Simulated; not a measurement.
# Ag2Sn6Ta2, PBE: a self-consistent calculation at fixed positions

Program: an electronic-structure code (development build), plane waves with its own PAW datasets. The cell is a known structure type with other elements put in, then strained and with its atoms displaced. It was generated, and needn't be a real material.

## Input

Lengths are in Å, energies in eV and positions fractional. Keys for the starting density, mixing and convergence are left out.

```yaml
crystal:
  lattice:
    - [3.581521, -0.000147, -0.000965]
    - [1.791067, -7.454782, -0.002614]
    - [0.002214, -0.00235, -8.220819]
  atoms:
    - { symbol: Ag, position: [0.987066, 0.00184, 0.796873] }
    - { symbol: Ag, position: [0.990351, 0.985909, 0.296973] }
    - { symbol: Sn, position: [0.925259, 0.224395, 0.01541] }
    - { symbol: Sn, position: [0.148718, 0.754661, 0.513419] }
    - { symbol: Sn, position: [0.71216, 0.676171, 0.82875] }
    - { symbol: Sn, position: [0.38554, 0.369554, 0.325411] }
    - { symbol: Ta, position: [0.250209, 0.481489, 0.040435] }
    - { symbol: Ta, position: [0.748636, 0.53369, 0.52707] }
    - { symbol: Sn, position: [0.650837, 0.650928, 0.201762] }
    - { symbol: Sn, position: [0.379295, 0.346252, 0.681726] }
kpoints:
  mp_grid: { grid: [5, 3, 3], shift: [0.5, 0.5, 0.5] }
magnetization:
  spin_polarized: false
scf:
  occupations: { method: fermi_dirac }
  lower_state_search: "off"
hamiltonian:
  pseudopotentials: { kind: paw }
  xc: pbe
basis:
  ecutwfc: 420
```

## Result

- Free energy: -71180.9856 eV per cell, -7118.0986 eV per atom (its zero depends on the PAW datasets)
- Energy extrapolated to zero smearing: -71180.8701 eV per cell
- Valence electrons: 148
- k-points at the start of the run: 23
- Spin: not polarised

Electrons near each atom are the smooth valence density's integral over a sphere (radii in Å: Ag 1.40, Sn 1.40, Ta 1.40). The spheres may overlap, only waves up to 11 Å⁻¹ are summed, and the values aren't ionic charges.

| Atom | Electrons |
|---|---|
| Ag 1 | 18.11 |
| Ag 2 | 18.07 |
| Sn 3 | 12.57 |
| Sn 4 | 12.81 |
| Sn 5 | 12.40 |
| Sn 6 | 12.66 |
| Ta 7 | 11.76 |
| Ta 8 | 12.00 |
| Sn 9 | 12.65 |
| Sn 10 | 12.47 |

Long-wave Fourier components of the smooth valence density, as its integral over the cell times exp(-iG·r), in electrons:

| h k l | d, Å | Re | Im |
|---|---|---|---|
| 0 0 1 | 8.221 | -1.50 | -1.84 |
| 0 1 0 | 7.455 | -13.8 | 4.54 |
| 0 1 1 | 5.524 | 3.28 | -7.52 |
| 0 1 -1 | 5.521 | 3.62 | -15.0 |
| 0 0 2 | 4.110 | -15.3 | 8.99 |
| 0 2 0 | 3.727 | 12.7 | 0.00 |
| 0 1 2 | 3.600 | -25.6 | 18.7 |
| 0 1 -2 | 3.599 | -18.3 | -22.2 |
| 1 1 0 | 3.482 | 27.1 | 4.52 |
| 1 0 0 | 3.482 | 20.3 | 2.82 |
| 0 2 1 | 3.395 | 0.85 | -17.7 |
| 0 2 -1 | 3.394 | -2.87 | -8.11 |
| 1 1 1 | 3.207 | -4.91 | -15.2 |
| 1 0 1 | 3.207 | 2.97 | 10.6 |

This state isn't known to be the ground state.
